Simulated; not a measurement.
# P2Zn2K2, a composed functional: a self-consistent calculation at fixed positions

Program: an electronic-structure code (development build), plane waves with its own PAW datasets. The cell is strained, with displaced atoms. It was generated, and needn't be a real material.

## Input

Lengths are in Å, energies in eV and positions fractional. Keys for the starting density, mixing and convergence are left out.

```yaml
crystal:
  lattice:
    - [1.986189, 3.586091, 0.012341]
    - [-2.072777, 3.636083, 0.12428]
    - [-0.277519, 0.195556, 10.419604]
  atoms:
    - { symbol: P, position: [0.308455, 0.372633, 0.24113] }
    - { symbol: P, position: [0.696104, 0.577845, 0.753699] }
    - { symbol: Zn, position: [0.384388, 0.318863, 0.753302] }
    - { symbol: Zn, position: [0.69291, 0.684609, 0.257978] }
    - { symbol: K, position: [0.934912, 0.008519, 0.009627] }
    - { symbol: K, position: [0.002401, 0.999255, 0.508558] }
kpoints:
  mp_grid: { grid: [5, 5, 2], shift: [0.0, 0.5, 0.5] }
magnetization:
  spin_polarized: false
scf:
  occupations: { method: fermi_dirac }
  lower_state_search: "off"
hamiltonian:
  pseudopotentials: { kind: paw }
  xc: { exchange: r2scan, correlation: pbesol }
basis:
  ecutwfc: 500
```

## Result

- Free energy: -11279.0681 eV per cell, -1879.8447 eV per atom (its zero depends on the PAW datasets)
- Energy extrapolated to zero smearing: -11279.0681 eV per cell
- Valence electrons: 52
- k-points at the start of the run: 25
- Spin: not polarised

Electrons near each atom are the smooth valence density's integral over a sphere (radii in Å: P 1.39, Zn 1.40, K 1.40). The spheres may overlap, only waves up to 11 Å⁻¹ are summed, and the values aren't ionic charges.

| Atom | Electrons |
|---|---|
| P 1 | 4.63 |
| P 2 | 4.72 |
| Zn 3 | 11.49 |
| Zn 4 | 11.42 |
| K 5 | 7.87 |
| K 6 | 7.83 |

Long-wave Fourier components of the smooth valence density, as the integral over the cell of the density times exp(-iG·r), in electrons:

| h k l | d, Å | Re | Im |
|---|---|---|---|
| 0 0 1 | 10.403 | 0.04 | -0.04 |
| 0 0 2 | 5.201 | -14.4 | -0.38 |
| 1 1 0 | 3.608 | 0.61 | 4.12 |
| 0 1 0 | 3.569 | 0.03 | -0.85 |
| 1 0 0 | 3.500 | -0.69 | 4.68 |
| 0 0 3 | 3.468 | 0.25 | -0.22 |
| 1 1 1 | 3.449 | -10.2 | 7.13 |
| 0 1 1 | 3.446 | 13.5 | -1.65 |
| 1 1 -1 | 3.371 | 10.0 | -1.92 |
| 1 0 -1 | 3.346 | -10.5 | 5.18 |
| 0 1 -1 | 3.310 | -13.5 | -0.33 |
| 1 0 1 | 3.289 | 9.53 | -1.83 |
| 0 1 2 | 3.037 | 19.3 | -1.40 |
| 1 1 2 | 3.017 | 20.0 | -2.07 |

This state isn't known to be the ground state.
